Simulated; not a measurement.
# Ca2Si4, PBE: a self-consistent calculation at fixed positions

Program: an electronic-structure code (development build), plane waves with its own PAW datasets. The cell is strained, with displaced atoms. It was generated, and needn't be a real material.

## Input

Lengths are in Å, energies in eV and positions fractional. Keys for the starting density, mixing and convergence are left out.

```yaml
crystal:
  lattice:
    - [3.87721, 0.003856, -5.230513]
    - [-1.93338, 3.352537, 0.001397]
    - [3.862154, -0.000481, 5.219366]
  atoms:
    - { symbol: Ca, position: [0.008523, 0.008617, 0.998244] }
    - { symbol: Ca, position: [0.504396, 0.033833, 0.521431] }
    - { symbol: Si, position: [0.481701, 0.661851, 0.874757] }
    - { symbol: Si, position: [0.940702, 0.636864, 0.351555] }
    - { symbol: Si, position: [0.026022, 0.358103, 0.636137] }
    - { symbol: Si, position: [0.526205, 0.301988, 0.130343] }
kpoints:
  mp_grid: { grid: [3, 5, 3], shift: [0.5, 0.5, 0.5] }
magnetization:
  spin_polarized: false
scf:
  occupations: { method: fermi_dirac }
  lower_state_search: "off"
hamiltonian:
  pseudopotentials: { kind: paw }
  xc: pbe
basis:
  ecutwfc: 420
```

## Result

- Free energy: -6178.6722 eV per cell, -1029.7787 eV per atom (its zero depends on the PAW datasets)
- Energy extrapolated to zero smearing: -6178.6599 eV per cell
- Valence electrons: 36
- k-points at the start of the run: 23
- Spin: not polarised

Electrons near each atom are the smooth valence density's integral over a sphere (radii in Å: Ca 1.40, Si 1.40). The spheres may overlap, only waves up to 11 Å⁻¹ are summed, and the values aren't ionic charges.

| Atom | Electrons |
|---|---|
| Ca 1 | 8.46 |
| Ca 2 | 8.44 |
| Si 3 | 3.33 |
| Si 4 | 3.34 |
| Si 5 | 3.27 |
| Si 6 | 3.41 |

Long-wave Fourier components of the smooth valence density, as its integral over the cell times exp(-iG·r), in electrons:

| h k l | d, Å | Re | Im |
|---|---|---|---|
| 1 0 0 | 5.651 | -0.15 | 0.50 |
| 0 0 1 | 5.636 | 0.47 | 0.98 |
| 1 0 -1 | 5.225 | 7.17 | 0.08 |
| 1 -1 0 | 3.630 | -0.29 | -1.49 |
| 0 1 -1 | 3.628 | 0.55 | 0.27 |
| 0 1 0 | 3.353 | 8.85 | -1.81 |
| 1 0 1 | 3.353 | 9.14 | -1.36 |
| 1 -1 1 | 3.350 | 9.38 | 0.43 |
| 2 0 -1 | 3.095 | -0.14 | -1.60 |
| 1 0 -2 | 3.087 | 0.05 | -1.85 |
| 2 0 0 | 2.826 | 13.9 | -0.61 |
| 1 1 -1 | 2.823 | 10.1 | -1.25 |
| 2 -1 0 | 2.823 | 9.83 | 0.54 |
| 1 -1 -1 | 2.821 | 13.7 | 1.48 |

This state isn't known to be the ground state.
